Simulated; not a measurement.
# As2Cs2H4O8, PBE: a self-consistent calculation at fixed positions

Program: an electronic-structure code (development build), plane waves with its own PAW datasets. The cell matches entry 1530078 of the Crystallography Open Database, at 0.990 times its volume per atom.

## Input

Lengths are in Å, energies in eV and positions fractional. Keys for the starting density, mixing and convergence are left out.

```yaml
crystal:
  lattice:
    - [0.0, 5.532758, 3.921716]
    - [0.0, -5.532758, 3.921716]
    - [5.738561, 0.0, -3.921716]
  atoms:
    - { symbol: As, position: [0.0, 0.0, 0.0] }
    - { symbol: As, position: [0.75, 0.25, 0.5] }
    - { symbol: Cs, position: [0.4877, 0.4877, 0.0] }
    - { symbol: Cs, position: [0.2377, 0.7377, 0.5] }
    - { symbol: H, position: [0.0057, 0.6463, 0.9194] }
    - { symbol: H, position: [0.7269, 0.0863, 0.0806] }
    - { symbol: H, position: [0.8363, 0.9769, 0.5806] }
    - { symbol: H, position: [0.3963, 0.2557, 0.4194] }
    - { symbol: O, position: [0.2167, 0.2729, 0.2388] }
    - { symbol: O, position: [0.0341, 0.9779, 0.7612] }
    - { symbol: O, position: [0.7279, 0.2841, 0.2612] }
    - { symbol: O, position: [0.0229, 0.4667, 0.7388] }
    - { symbol: O, position: [0.0244, 0.7852, 0.0554] }
    - { symbol: O, position: [0.7298, 0.969, 0.9446] }
    - { symbol: O, position: [0.719, 0.9798, 0.4446] }
    - { symbol: O, position: [0.5352, 0.2744, 0.5554] }
kpoints:
  mp_grid: { grid: [3, 3, 3], shift: [0.0, 0.0, 0.5] }
magnetization:
  spin_polarized: false
scf:
  occupations: { method: fermi_dirac }
  lower_state_search: "off"
hamiltonian:
  pseudopotentials: { kind: paw }
  xc: pbe
basis:
  ecutwfc: 420
```

## Result

- Free energy: -25658.3449 eV per cell, -1603.6466 eV per atom (its zero depends on the PAW datasets)
- Energy extrapolated to zero smearing: -25658.3449 eV per cell
- Valence electrons: 100
- k-points at the start of the run: 8
- Spin: not polarised

Electrons near each atom are the smooth valence density's integral over a sphere (radii in Å: As 1.40, Cs 1.40, H 0.66, O 0.95). The spheres may overlap, only waves up to 11 Å⁻¹ are summed, and the values aren't ionic charges.

| Atom | Electrons |
|---|---|
| As 1 | 16.80 |
| As 2 | 16.80 |
| Cs 3 | 6.70 |
| Cs 4 | 6.70 |
| H 5 | 0.93 |
| H 6 | 0.93 |
| H 7 | 0.93 |
| H 8 | 0.93 |
| O 9 | 5.74 |
| O 10 | 5.74 |
| O 11 | 5.74 |
| O 12 | 5.74 |
| O 13 | 5.96 |
| O 14 | 5.96 |
| O 15 | 5.96 |
| O 16 | 5.96 |

Long-wave Fourier components of the smooth valence density, as its integral over the cell times exp(-iG·r), in electrons:

| h k l | d, Å | Re | Im |
|---|---|---|---|
| 0 1 0 | 5.589 | 16.3 | -17.2 |
| 0 1 -1 | 5.589 | 17.2 | 16.3 |
| 1 0 0 | 5.589 | 17.2 | 16.3 |
| 1 0 -1 | 5.589 | 16.3 | -17.2 |
| 1 -1 1 | 3.983 | 33.4 | 0.00 |
| 1 -1 -1 | 3.983 | 33.4 | 0.00 |
| 0 1 1 | 3.284 | 2.34 | 17.2 |
| 0 1 -2 | 3.284 | 17.2 | -2.34 |
| 1 0 1 | 3.284 | 17.2 | -2.34 |
| 1 0 -2 | 3.284 | 2.34 | 17.2 |
| 1 1 0 | 3.238 | 27.4 | 19.3 |
| 1 1 -2 | 3.238 | 27.4 | 19.3 |
| 1 -2 0 | 3.205 | 17.2 | -1.34 |
| 1 -2 1 | 3.205 | 1.34 | 17.2 |

This state isn't known to be the ground state.
